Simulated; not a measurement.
# Se4In2Br2Cd, r2SCAN: a self-consistent calculation at fixed positions

Program: an electronic-structure code (development build), plane waves with its own PAW datasets. The cell is a crystal's, with a point defect. It was generated, and needn't be a real material.

## Input

Lengths are in Å, energies in eV and positions fractional. Keys for the starting density, mixing and convergence are left out.

```yaml
crystal:
  lattice:
    - [-4.160212, 4.169964, 3.619137]
    - [4.115582, -4.077996, 3.458645]
    - [4.266449, 4.184232, -3.511082]
  atoms:
    - { symbol: Se, position: [0.670586, 0.172183, 0.829441] }
    - { symbol: Se, position: [0.173683, 0.334331, 0.497658] }
    - { symbol: Se, position: [0.326435, 0.835052, 0.156219] }
    - { symbol: Se, position: [0.842467, 0.679641, 0.513731] }
    - { symbol: In, position: [0.263174, 0.268232, 0.996429] }
    - { symbol: In, position: [0.743307, 0.750515, 0.001941] }
    - { symbol: Br, position: [0.757487, 0.260222, 0.501385] }
    - { symbol: Br, position: [0.241662, 0.726367, 0.489436] }
    - { symbol: Cd, position: [0.128731, 0.48699, 0.844279] }
kpoints:
  mp_grid: { grid: [4, 4, 3], shift: [0.5, 0.0, 0.5] }
magnetization:
  spin_polarized: false
scf:
  occupations: { method: fermi_dirac }
  lower_state_search: "off"
hamiltonian:
  pseudopotentials: { kind: paw }
  xc: r2scan
total_charge: -1
basis:
  ecutwfc: 500
```

## Result

- Free energy: -46976.3833 eV per cell, -5219.5981 eV per atom (its zero depends on the PAW datasets)
- Energy extrapolated to zero smearing: -46976.2843 eV per cell
- Valence electrons: 125
- k-points at the start of the run: 24
- Spin: not polarised

Electrons near each atom are the smooth valence density's integral over a sphere (radii in Å: Se 1.40, In 1.40, Br 1.40, Cd 1.40). The spheres may overlap, only waves up to 11 Å⁻¹ are summed, and the values aren't ionic charges.

| Atom | Electrons |
|---|---|
| Se 1 | 14.91 |
| Se 2 | 15.01 |
| Se 3 | 15.23 |
| Se 4 | 14.85 |
| In 5 | 11.44 |
| In 6 | 11.26 |
| Br 7 | 6.31 |
| Br 8 | 6.14 |
| Cd 9 | 19.38 |

Long-wave Fourier components of the smooth valence density, as its integral over the cell times exp(-iG·r), in electrons:

| h k l | d, Å | Re | Im |
|---|---|---|---|
| 0 0 1 | 5.992 | 7.08 | 16.2 |
| 1 -1 0 | 5.840 | -13.9 | 14.0 |
| 1 0 0 | 5.469 | 12.1 | -13.3 |
| 1 0 -1 | 5.441 | -4.11 | -17.3 |
| 0 1 0 | 5.372 | -18.8 | -1.08 |
| 0 1 -1 | 5.330 | -11.1 | 14.4 |
| 1 -1 -1 | 4.190 | 4.54 | 15.0 |
| 1 -1 1 | 4.175 | -14.7 | -1.13 |
| 1 1 -1 | 3.538 | 25.8 | 13.1 |
| 1 0 1 | 3.356 | -23.0 | 2.16 |
| 0 1 1 | 3.337 | 26.3 | -12.6 |
| 1 0 -2 | 3.337 | 17.7 | -6.95 |
| 2 -1 0 | 3.318 | 34.2 | 13.3 |
| 2 -1 -1 | 3.315 | -24.2 | 6.91 |

This state isn't known to be the ground state.
